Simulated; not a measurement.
# Ti4O4, PBE: a self-consistent calculation at fixed positions

Program: an electronic-structure code (development build), plane waves with its own PAW datasets. The cell is strained, with displaced atoms. It was generated, and needn't be a real material.

## Input

Lengths are in Å, energies in eV and positions fractional. Keys for the starting density, mixing and convergence are left out.

```yaml
crystal:
  lattice:
    - [-2.48319, 4.564395, 2.273552]
    - [2.089046, -2.275264, 4.139092]
    - [2.018289, 2.080699, -0.061904]
  atoms:
    - { symbol: Ti, position: [0.995611, 0.948464, 0.013694] }
    - { symbol: Ti, position: [0.991993, 0.518736, 0.542604] }
    - { symbol: Ti, position: [0.482449, 0.727443, 0.756226] }
    - { symbol: Ti, position: [0.49533, 0.22646, 0.186695] }
    - { symbol: O, position: [0.236621, 0.361414, 0.851107] }
    - { symbol: O, position: [0.248301, 0.887487, 0.343804] }
    - { symbol: O, position: [0.736423, 0.115261, 0.641109] }
    - { symbol: O, position: [0.74856, 0.621041, 0.168499] }
kpoints:
  mp_grid: { grid: [4, 4, 6], shift: [0.5, 0.0, 0.5] }
magnetization:
  spin_polarized: false
scf:
  occupations: { method: cold, width: 0.144 }
  lower_state_search: "off"
hamiltonian:
  pseudopotentials: { kind: paw }
  xc: pbe
basis:
  ecutwfc: 420
```

## Result

- Free energy: -12276.0906 eV per cell, -1534.5113 eV per atom (its zero depends on the PAW datasets)
- Energy extrapolated to zero smearing: -12276.0900 eV per cell
- Valence electrons: 72
- k-points at the start of the run: 48
- Spin: not polarised

Electrons near each atom are the smooth valence density's integral over a sphere (radii in Å: Ti 1.40, O 0.95). The spheres may overlap, only waves up to 11 Å⁻¹ are summed, and the values aren't ionic charges.

| Atom | Electrons |
|---|---|
| Ti 1 | 11.60 |
| Ti 2 | 11.43 |
| Ti 3 | 11.38 |
| Ti 4 | 11.53 |
| O 5 | 5.73 |
| O 6 | 5.82 |
| O 7 | 5.74 |
| O 8 | 5.81 |

Long-wave Fourier components of the smooth valence density, as its integral over the cell times exp(-iG·r), in electrons:

| h k l | d, Å | Re | Im |
|---|---|---|---|
| 1 0 0 | 5.355 | 0.08 | -0.64 |
| 0 1 0 | 5.049 | 0.35 | 3.85 |
| 1 -1 0 | 4.117 | -0.85 | -4.57 |
| 1 1 0 | 3.348 | -1.05 | 3.06 |
| 0 0 1 | 2.796 | 2.76 | 1.34 |
| 1 0 1 | 2.794 | -1.54 | -0.27 |
| 2 0 0 | 2.678 | 10.4 | 1.37 |
| 2 -1 0 | 2.595 | 1.33 | -3.65 |
| 1 -1 1 | 2.558 | -3.32 | -4.42 |
| 0 2 0 | 2.525 | -0.39 | -1.38 |
| 1 -2 0 | 2.488 | 7.78 | -4.64 |
| 0 1 1 | 2.450 | 2.72 | -4.67 |
| 0 1 -1 | 2.442 | 8.79 | 2.53 |
| 1 1 1 | 2.345 | 7.48 | 3.15 |

This state isn't known to be the ground state.
